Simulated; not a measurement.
# Na2Ge6C6, a composed functional: a self-consistent calculation at fixed positions

Program: an electronic-structure code (development build), plane waves with its own PAW datasets. The cell is a known structure type with other elements put in, at an estimated volume. It was generated, and needn't be a real material.

## Input

Lengths are in Å, energies in eV and positions fractional. Keys for the starting density, mixing and convergence are left out.

```yaml
crystal:
  lattice:
    - [3.290778, 0.0, 0.0]
    - [0.0, 7.62623, 0.0]
    - [0.0, 0.0, 9.372676]
  atoms:
    - { symbol: Na, position: [0.0, 0.37, 0.0012] }
    - { symbol: Na, position: [0.0, 0.63, 0.5012] }
    - { symbol: Ge, position: [0.5, 0.18517, 0.41319] }
    - { symbol: Ge, position: [0.5, 0.81483, 0.91319] }
    - { symbol: Ge, position: [0.0, 0.70575, 0.22415] }
    - { symbol: Ge, position: [0.0, 0.29425, 0.72415] }
    - { symbol: Ge, position: [0.0, 0.00306, 0.14629] }
    - { symbol: Ge, position: [0.0, 0.99694, 0.64629] }
    - { symbol: C, position: [0.0, 0.2346, 0.277] }
    - { symbol: C, position: [0.0, 0.7654, 0.777] }
    - { symbol: C, position: [0.5, 0.0677, 0.0064] }
    - { symbol: C, position: [0.5, 0.9323, 0.5064] }
    - { symbol: C, position: [0.5, 0.6288, 0.0782] }
    - { symbol: C, position: [0.5, 0.3712, 0.5782] }
kpoints:
  mp_grid: { grid: [6, 3, 2], shift: [0.5, 0.0, 0.0] }
magnetization:
  spin_polarized: false
scf:
  occupations: { method: fermi_dirac, width: 0.0254 }
  lower_state_search: "off"
hamiltonian:
  pseudopotentials: { kind: paw }
  xc: { exchange: rpw86, correlation: lda }
basis:
  ecutwfc: 420
```

## Result

- Free energy: -30727.8324 eV per cell, -2194.8452 eV per atom (its zero depends on the PAW datasets)
- Energy extrapolated to zero smearing: -30727.8117 eV per cell
- Valence electrons: 126
- k-points at the start of the run: 12
- Spin: not polarised

Electrons near each atom are the smooth valence density's integral over a sphere (radii in Å: Na 1.40, Ge 1.40, C 1.06). The spheres may overlap, only waves up to 11 Å⁻¹ are summed, and the values aren't ionic charges.

| Atom | Electrons |
|---|---|
| Na 1 | 8.35 |
| Na 2 | 8.35 |
| Ge 3 | 13.21 |
| Ge 4 | 13.21 |
| Ge 5 | 12.94 |
| Ge 6 | 12.94 |
| Ge 7 | 13.15 |
| Ge 8 | 13.15 |
| C 9 | 3.54 |
| C 10 | 3.54 |
| C 11 | 3.55 |
| C 12 | 3.55 |
| C 13 | 3.57 |
| C 14 | 3.57 |

Long-wave Fourier components of the smooth valence density, as its integral over the cell times exp(-iG·r), in electrons:

| h k l | d, Å | Re | Im |
|---|---|---|---|
| 0 1 0 | 7.626 | 19.9 | 0.00 |
| 0 1 1 | 5.915 | 6.64 | 14.0 |
| 0 1 -1 | 5.915 | -6.64 | 14.0 |
| 0 0 2 | 4.686 | 1.79 | -13.3 |
| 0 1 2 | 3.993 | -3.44 | -8.15 |
| 0 1 -2 | 3.993 | -3.44 | 8.15 |
| 0 2 0 | 3.813 | -14.7 | 0.00 |
| 0 2 1 | 3.532 | -23.1 | 15.8 |
| 0 2 -1 | 3.532 | 23.1 | 15.8 |
| 1 0 0 | 3.291 | 29.0 | 0.00 |
| 1 1 0 | 3.022 | -3.31 | 0.00 |
| 1 -1 0 | 3.022 | -3.31 | 0.00 |
| 0 2 2 | 2.958 | 10.9 | -26.6 |
| 0 2 -2 | 2.958 | 10.9 | 26.6 |

This state isn't known to be the ground state.
